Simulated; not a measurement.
# TmH2, a composed functional +U: a self-consistent calculation at fixed positions

Program: an electronic-structure code (development build), plane waves with its own PAW datasets. The cell is strained, with displaced atoms. It was generated, and needn't be a real material.

## Input

Lengths are in Å, energies in eV and positions fractional. Keys for the starting density, mixing and convergence are left out.

```yaml
crystal:
  lattice:
    - [-0.060344, 2.514446, 2.549369]
    - [2.579619, -0.087243, 2.576269]
    - [2.584114, 2.545841, -0.091738]
  atoms:
    - { symbol: Tm, position: [0.943495, 0.953021, 0.021182] }
    - { symbol: H, position: [0.251469, 0.299661, 0.255701] }
    - { symbol: H, position: [0.761747, 0.750615, 0.783268] }
kpoints:
  mp_grid: { grid: [6, 6, 6], shift: [0.0, 0.5, 0.0] }
magnetization:
  spin_polarized: false
scf:
  occupations: { method: methfessel_paxton, width: 0.0903 }
hamiltonian:
  pseudopotentials: { kind: paw }
  xc:
    exchange: { pbe: { weight: 1.0, kappa: 0.998, mu: 0.2379 } }
    correlation: pbesol
  hubbard:
    projectors: all-electron-ortho-atomic
    sites: [{ species: Tm, l: f, u: 3.77, j: 0.99 }]
basis:
  ecutwfc: 420
```

## Result

- Free energy: -12985.9034 eV per cell, -4328.6345 eV per atom (its zero depends on the PAW datasets)
- Energy extrapolated to zero smearing: -12985.9009 eV per cell
- Valence electrons: 25
- k-points at the start of the run: 108
- Spin: not polarised

Electrons near each atom are the smooth valence density's integral over a sphere (radii in Å: Tm 1.40, H 0.66). The spheres may overlap, only waves up to 11 Å⁻¹ are summed, and the values aren't ionic charges.

| Atom | Electrons |
|---|---|
| Tm 1 | 21.09 |
| H 2 | 0.71 |
| H 3 | 0.75 |

Eigenvalues of the Hubbard occupation matrices (for one spin):

- Tm 1 4f: 0.52 0.96 0.97 0.97 0.99 1.00 1.00

Long-wave Fourier components of the smooth valence density, as its integral over the cell times exp(-iG·r), in electrons:

| h k l | d, Å | Re | Im |
|---|---|---|---|
| 0 0 1 | 3.048 | 16.0 | -2.14 |
| 0 1 0 | 3.042 | 15.1 | 4.67 |
| 1 0 0 | 2.999 | 14.9 | 5.50 |
| 1 1 1 | 2.908 | 13.6 | 7.64 |
| 0 1 1 | 2.611 | 13.0 | 2.75 |
| 1 1 0 | 2.606 | 10.1 | 9.11 |
| 1 0 1 | 2.571 | 12.6 | 3.40 |
| 0 1 -1 | 1.874 | 10.9 | 4.52 |
| 1 0 -1 | 1.869 | 10.6 | 5.20 |
| 1 -1 0 | 1.853 | 11.7 | 0.76 |
| 1 2 1 | 1.821 | 8.07 | 7.31 |
| 1 1 2 | 1.812 | 10.6 | 3.59 |
| 2 1 1 | 1.790 | 7.48 | 7.66 |
| 1 1 -1 | 1.598 | 6.24 | 6.36 |

This state isn't known to be the ground state.
